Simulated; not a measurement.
# O6Na4K2Si2, r2SCAN: a self-consistent calculation at fixed positions

Program: an electronic-structure code (development build), plane waves with its own PAW datasets. The cell is a known structure type with other elements put in, at an estimated volume. It was generated, and needn't be a real material.

## Input

Lengths are in Å, energies in eV and positions fractional. Keys for the starting density, mixing and convergence are left out.

```yaml
crystal:
  lattice:
    - [6.245435, 0.0, 0.0]
    - [0.0, 5.793497, 0.0]
    - [0.0, 0.0, 5.758334]
  atoms:
    - { symbol: O, position: [0.25, 0.75, 0.0428] }
    - { symbol: O, position: [0.75, 0.25, 0.9572] }
    - { symbol: Na, position: [0.48, 0.75, 0.371] }
    - { symbol: Na, position: [0.02, 0.75, 0.371] }
    - { symbol: Na, position: [0.98, 0.25, 0.629] }
    - { symbol: Na, position: [0.52, 0.25, 0.629] }
    - { symbol: O, position: [0.25, 0.9623, 0.652] }
    - { symbol: O, position: [0.25, 0.5377, 0.652] }
    - { symbol: O, position: [0.75, 0.0377, 0.348] }
    - { symbol: O, position: [0.75, 0.4623, 0.348] }
    - { symbol: K, position: [0.75, 0.75, 0.9177] }
    - { symbol: K, position: [0.25, 0.25, 0.0823] }
    - { symbol: Si, position: [0.25, 0.75, 0.7948] }
    - { symbol: Si, position: [0.75, 0.25, 0.2052] }
kpoints:
  mp_grid: { grid: [3, 3, 3], shift: [0.5, 0.5, 0.5] }
magnetization:
  spin_polarized: false
scf:
  occupations: { method: fermi_dirac }
  lower_state_search: "off"
hamiltonian:
  pseudopotentials: { kind: paw }
  xc: r2scan
basis:
  ecutwfc: 500
```

## Result

- Free energy: -13736.5283 eV per cell, -981.1806 eV per atom (its zero depends on the PAW datasets)
- Energy extrapolated to zero smearing: -13736.4874 eV per cell
- Valence electrons: 98
- k-points at the start of the run: 8
- Spin: not polarised

Electrons near each atom are the smooth valence density's integral over a sphere (radii in Å: O 0.95, Na 1.40, K 1.40, Si 1.40). The spheres may overlap, only waves up to 11 Å⁻¹ are summed, and the values aren't ionic charges.

| Atom | Electrons |
|---|---|
| O 1 | 5.97 |
| O 2 | 5.97 |
| Na 3 | 8.41 |
| Na 4 | 8.41 |
| Na 5 | 8.41 |
| Na 6 | 8.41 |
| O 7 | 5.93 |
| O 8 | 5.93 |
| O 9 | 5.93 |
| O 10 | 5.93 |
| K 11 | 7.88 |
| K 12 | 7.88 |
| Si 13 | 8.90 |
| Si 14 | 8.90 |

Long-wave Fourier components of the smooth valence density, as its integral over the cell times exp(-iG·r), in electrons:

| h k l | d, Å | Re | Im |
|---|---|---|---|
| 0 0 1 | 5.758 | -10.1 | 0.00 |
| 1 1 0 | 4.247 | 10.6 | 0.00 |
| 1 -1 0 | 4.247 | -10.6 | 0.00 |
| 1 0 1 | 4.234 | 9.35 | 0.00 |
| 1 0 -1 | 4.234 | -9.35 | 0.00 |
| 0 1 1 | 4.084 | 10.5 | 0.00 |
| 0 1 -1 | 4.084 | -10.5 | 0.00 |
| 1 1 1 | 3.418 | -4.56 | 0.00 |
| 1 1 -1 | 3.418 | -4.56 | 0.00 |
| 1 -1 1 | 3.418 | 4.56 | 0.00 |
| 1 -1 -1 | 3.418 | 4.56 | 0.00 |
| 2 0 0 | 3.123 | -14.5 | 0.00 |
| 0 2 0 | 2.897 | -30.7 | 0.00 |
| 0 0 2 | 2.879 | 4.01 | 0.00 |

This state isn't known to be the ground state.
